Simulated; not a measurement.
# Ba2Co2S4, r2SCAN: a self-consistent calculation at fixed positions

Program: an electronic-structure code (development build), plane waves with its own PAW datasets. The cell matches entry 1005029 of the Crystallography Open Database, at 0.966 times its volume per atom.

## Input

Lengths are in Å, energies in eV and positions fractional. Keys for the starting density, mixing and convergence are left out.

```yaml
crystal:
  lattice:
    - [4.51616548, 0.0, 0.0]
    - [0.0, 4.51616548, 0.0]
    - [0.0, 0.0, 8.84053234]
  atoms:
    - { symbol: Ba, position: [0.25, 0.25, 0.6975], spin: 0.0 }
    - { symbol: Ba, position: [0.75, 0.75, 0.3025], spin: 0.0 }
    - { symbol: Co, position: [0.25, 0.25, 0.0933], spin: 3.0 }
    - { symbol: Co, position: [0.75, 0.75, 0.9067], spin: 3.0 }
    - { symbol: S, position: [0.25, 0.25, 0.3488], spin: 0.0 }
    - { symbol: S, position: [0.75, 0.75, 0.6512], spin: 0.0 }
    - { symbol: S, position: [0.75, 0.25, 0.0], spin: 0.0 }
    - { symbol: S, position: [0.25, 0.75, 0.0], spin: 0.0 }
kpoints:
  mp_grid: { grid: [4, 4, 2], shift: [0.0, 0.0, 0.0] }
magnetization:
  spin_polarized: true
scf:
  occupations: { method: fermi_dirac }
hamiltonian:
  pseudopotentials: { kind: paw }
  xc: r2scan
basis:
  ecutwfc: 500
```

## Result

- Free energy: -25826.4235 eV per cell, -3228.3029 eV per atom (its zero depends on the PAW datasets)
- Energy extrapolated to zero smearing: -25826.3676 eV per cell
- Valence electrons: 78
- k-points at the start of the run: 12
- Spin: collinear
- Total spin moment of the cell: about 4.3 μB

Electrons near each atom are the smooth valence density's integral over a sphere (radii in Å: Ba 1.40, Co 1.39, S 1.32). The spheres may overlap, only waves up to 11 Å⁻¹ are summed, and the values aren't ionic charges. The spin moments are the program's own, from other spheres that don't overlap.

| Atom | Electrons | Spin moment, μB |
|---|---|---|
| Ba 1 | 7.35 | 0.01 |
| Ba 2 | 7.35 | 0.01 |
| Co 3 | 16.61 | 1.86 |
| Co 4 | 16.61 | 1.86 |
| S 5 | 5.41 | 0.08 |
| S 6 | 5.41 | 0.08 |
| S 7 | 5.45 | 0.03 |
| S 8 | 5.45 | 0.03 |

Long-wave Fourier components of the smooth valence density, as its integral over the cell times exp(-iG·r), in electrons:

| h k l | d, Å | Re | Im |
|---|---|---|---|
| 0 0 1 | 8.841 | 26.1 | 0.00 |
| 0 0 2 | 4.420 | 7.70 | 0.00 |
| 0 1 1 | 4.022 | -12.2 | 0.00 |
| 0 1 -1 | 4.022 | 12.2 | 0.00 |
| 1 0 1 | 4.022 | -12.2 | 0.00 |
| 1 0 -1 | 4.022 | 12.2 | 0.00 |
| 1 1 0 | 3.193 | -33.5 | 0.00 |
| 1 -1 0 | 3.193 | 33.5 | 0.00 |
| 0 1 2 | 3.159 | -22.7 | 0.00 |
| 0 1 -2 | 3.159 | 22.7 | 0.00 |
| 1 0 2 | 3.159 | -22.7 | 0.00 |
| 1 0 -2 | 3.159 | 22.7 | 0.00 |
| 1 1 1 | 3.003 | -10.2 | 0.00 |
| 1 1 -1 | 3.003 | -10.2 | 0.00 |

This state isn't known to be the ground state.
